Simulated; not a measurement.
# H4Ti2Fe2, r2SCAN: a self-consistent calculation at fixed positions

Program: an electronic-structure code (development build), plane waves with its own PAW datasets. The cell is strained, with displaced atoms. It was generated, and needn't be a real material.

## Input

Lengths are in Å, energies in eV and positions fractional. Keys for the starting density, mixing and convergence are left out.

```yaml
crystal:
  lattice:
    - [4.562696, 0.0844, -0.14808]
    - [-0.475131, 4.673377, 0.047596]
    - [-0.089169, 0.017919, 2.80636]
  atoms:
    - { symbol: H, position: [0.02425, 0.000698, 0.011837] }
    - { symbol: Ti, position: [0.263217, 0.211668, 0.462057] }
    - { symbol: Ti, position: [0.673305, 0.753905, 0.491174] }
    - { symbol: H, position: [0.505648, 0.998184, 0.01317] }
    - { symbol: H, position: [0.985768, 0.484202, 0.484116] }
    - { symbol: H, position: [0.515856, 0.518925, 0.035589] }
    - { symbol: Fe, position: [0.191487, 0.740795, 0.953791] }
    - { symbol: Fe, position: [0.788892, 0.24073, 0.996577] }
kpoints:
  mp_grid: { grid: [4, 4, 6], shift: [0.0, 0.0, 0.0] }
magnetization:
  spin_polarized: false
scf:
  occupations: { method: fermi_dirac }
  lower_state_search: "off"
hamiltonian:
  pseudopotentials: { kind: paw }
  xc: r2scan
basis:
  ecutwfc: 500
```

## Result

- Free energy: -14044.7309 eV per cell, -1755.5914 eV per atom (its zero depends on the PAW datasets)
- Energy extrapolated to zero smearing: -14044.6573 eV per cell
- Valence electrons: 60
- k-points at the start of the run: 52
- Spin: not polarised

Electrons near each atom are the smooth valence density's integral over a sphere (radii in Å: H 0.66, Ti 1.40, Fe 1.40). The spheres may overlap, only waves up to 11 Å⁻¹ are summed, and the values aren't ionic charges.

| Atom | Electrons |
|---|---|
| H 1 | 0.84 |
| Ti 2 | 11.26 |
| Ti 3 | 11.28 |
| H 4 | 0.78 |
| H 5 | 0.69 |
| H 6 | 0.73 |
| Fe 7 | 16.32 |
| Fe 8 | 16.29 |

Long-wave Fourier components of the smooth valence density, as its integral over the cell times exp(-iG·r), in electrons:

| h k l | d, Å | Re | Im |
|---|---|---|---|
| 0 1 0 | 4.681 | 2.56 | 0.31 |
| 1 0 0 | 4.541 | 3.09 | -0.47 |
| 1 -1 0 | 3.402 | -8.88 | 1.23 |
| 1 1 0 | 3.134 | 8.14 | -2.27 |
| 0 0 1 | 2.802 | 9.27 | 1.04 |
| 1 0 -1 | 2.454 | 6.75 | -0.21 |
| 0 1 1 | 2.420 | -4.10 | -1.01 |
| 0 1 -1 | 2.389 | 3.23 | -0.20 |
| 0 2 0 | 2.341 | -28.0 | -4.67 |
| 1 0 1 | 2.320 | 9.03 | 2.54 |
| 2 0 0 | 2.271 | -22.1 | -5.83 |
| 1 -1 -1 | 2.226 | -26.6 | 3.32 |
| 1 1 -1 | 2.124 | 28.3 | 0.94 |
| 2 -1 0 | 2.112 | -16.4 | -2.73 |

This state isn't known to be the ground state.
